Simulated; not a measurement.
# Ca4, a composed functional: a self-consistent calculation at fixed positions

Program: an electronic-structure code (development build), plane waves with its own PAW datasets. The cell is strained, with displaced atoms. It was generated, and needn't be a real material.

## Input

Lengths are in Å, energies in eV and positions fractional. Keys for the starting density, mixing and convergence are left out.

```yaml
crystal:
  lattice:
    - [-2.79139, 2.981708, 5.641665]
    - [2.775768, -2.849219, 5.56761]
    - [2.856818, 2.988703, 0.029217]
  atoms:
    - { symbol: Ca, position: [0.961285, 0.035067, 0.969384] }
    - { symbol: Ca, position: [0.030196, 0.569758, 0.443624] }
    - { symbol: Ca, position: [0.421502, 0.007904, 0.527837] }
    - { symbol: Ca, position: [0.4466, 0.474381, 0.991252] }
kpoints:
  mp_grid: { grid: [3, 3, 4], shift: [0.5, 0.5, 0.0] }
magnetization:
  spin_polarized: false
scf:
  occupations: { method: fermi_dirac }
  lower_state_search: "off"
hamiltonian:
  pseudopotentials: { kind: paw }
  xc:
    exchange: { pbe: { weight: 1.0, kappa: 0.769, mu: 0.1151 } }
    correlation: pbe
basis:
  ecutwfc: 420
```

## Result

- Free energy: -7150.6684 eV per cell, -1787.6671 eV per atom (its zero depends on the PAW datasets)
- Energy extrapolated to zero smearing: -7150.5596 eV per cell
- Valence electrons: 40
- k-points at the start of the run: 19
- Spin: not polarised

Electrons near each atom are the smooth valence density's integral over a sphere (radii in Å: Ca 1.40). The spheres may overlap, only waves up to 11 Å⁻¹ are summed, and the values aren't ionic charges.

| Atom | Electrons |
|---|---|
| Ca 1 | 8.30 |
| Ca 2 | 8.33 |
| Ca 3 | 8.29 |
| Ca 4 | 8.33 |

Long-wave Fourier components of the smooth valence density, as its integral over the cell times exp(-iG·r), in electrons:

| h k l | d, Å | Re | Im |
|---|---|---|---|
| 1 0 0 | 6.596 | 1.09 | -6.44 |
| 0 1 0 | 6.484 | 0.69 | -0.03 |
| 1 1 0 | 5.604 | 1.34 | 5.34 |
| 0 0 1 | 4.130 | 0.38 | 0.50 |
| 1 -1 0 | 4.026 | 0.35 | -0.97 |
| 1 0 1 | 3.574 | -0.32 | 1.19 |
| 0 1 -1 | 3.529 | -2.28 | -8.27 |
| 0 1 1 | 3.439 | 0.26 | -0.60 |
| 1 0 -1 | 3.431 | -0.17 | 5.51 |
| 2 1 0 | 3.412 | 1.23 | 6.39 |
| 1 2 0 | 3.366 | -1.49 | -12.4 |
| 1 1 1 | 3.347 | 22.4 | 4.37 |
| 1 1 -1 | 3.303 | 19.2 | 0.04 |
| 2 0 0 | 3.298 | 18.5 | 9.15 |

This state isn't known to be the ground state.
